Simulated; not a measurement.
# LaHg, PBE: a self-consistent calculation at fixed positions

Program: an electronic-structure code (development build), plane waves with its own PAW datasets. The cell is a known structure type with other elements put in, at an estimated volume. It was generated, and needn't be a real material.

## Input

Lengths are in Å, energies in eV and positions fractional. Keys for the starting density, mixing and convergence are left out.

```yaml
crystal:
  lattice:
    - [0.0, 3.09733, 3.09733]
    - [3.09733, 0.0, 3.09733]
    - [3.09733, 3.09733, 0.0]
  atoms:
    - { symbol: La, position: [0.0, 0.0, 0.0] }
    - { symbol: Hg, position: [0.5, 0.5, 0.5] }
kpoints:
  mp_grid: { grid: [5, 5, 5], shift: [0.0, 0.0, 0.0] }
magnetization:
  spin_polarized: false
scf:
  occupations: { method: fermi_dirac }
  lower_state_search: "off"
hamiltonian:
  pseudopotentials: { kind: paw }
  xc: pbe
basis:
  ecutwfc: 420
```

## Result

- Free energy: -20063.8767 eV per cell, -10031.9384 eV per atom (its zero depends on the PAW datasets)
- Energy extrapolated to zero smearing: -20063.7983 eV per cell
- Valence electrons: 31
- k-points at the start of the run: 10
- Spin: not polarised

Electrons near each atom are the smooth valence density's integral over a sphere (radii in Å: La 1.40, Hg 1.40). The spheres may overlap, only waves up to 11 Å⁻¹ are summed, and the values aren't ionic charges.

| Atom | Electrons |
|---|---|
| La 1 | 8.24 |
| Hg 2 | 18.76 |

Long-wave Fourier components of the smooth valence density, as its integral over the cell times exp(-iG·r), in electrons:

| h k l | d, Å | Re | Im |
|---|---|---|---|
| 0 1 0 | 3.576 | -9.03 | 0.00 |
| 1 0 0 | 3.576 | -9.03 | 0.00 |
| 0 0 1 | 3.576 | -9.03 | 0.00 |
| 1 1 1 | 3.576 | -9.03 | 0.00 |
| 0 1 1 | 3.097 | 16.9 | 0.00 |
| 1 0 1 | 3.097 | 16.9 | 0.00 |
| 1 1 0 | 3.097 | 16.9 | 0.00 |
| 0 1 -1 | 2.190 | 10.8 | 0.00 |
| 1 0 -1 | 2.190 | 10.8 | 0.00 |
| 1 1 2 | 2.190 | 10.8 | 0.00 |
| 1 2 1 | 2.190 | 10.8 | 0.00 |
| 1 -1 0 | 2.190 | 10.8 | 0.00 |
| 2 1 1 | 2.190 | 10.8 | 0.00 |
| 0 1 2 | 1.868 | -5.78 | 0.00 |

This state isn't known to be the ground state.
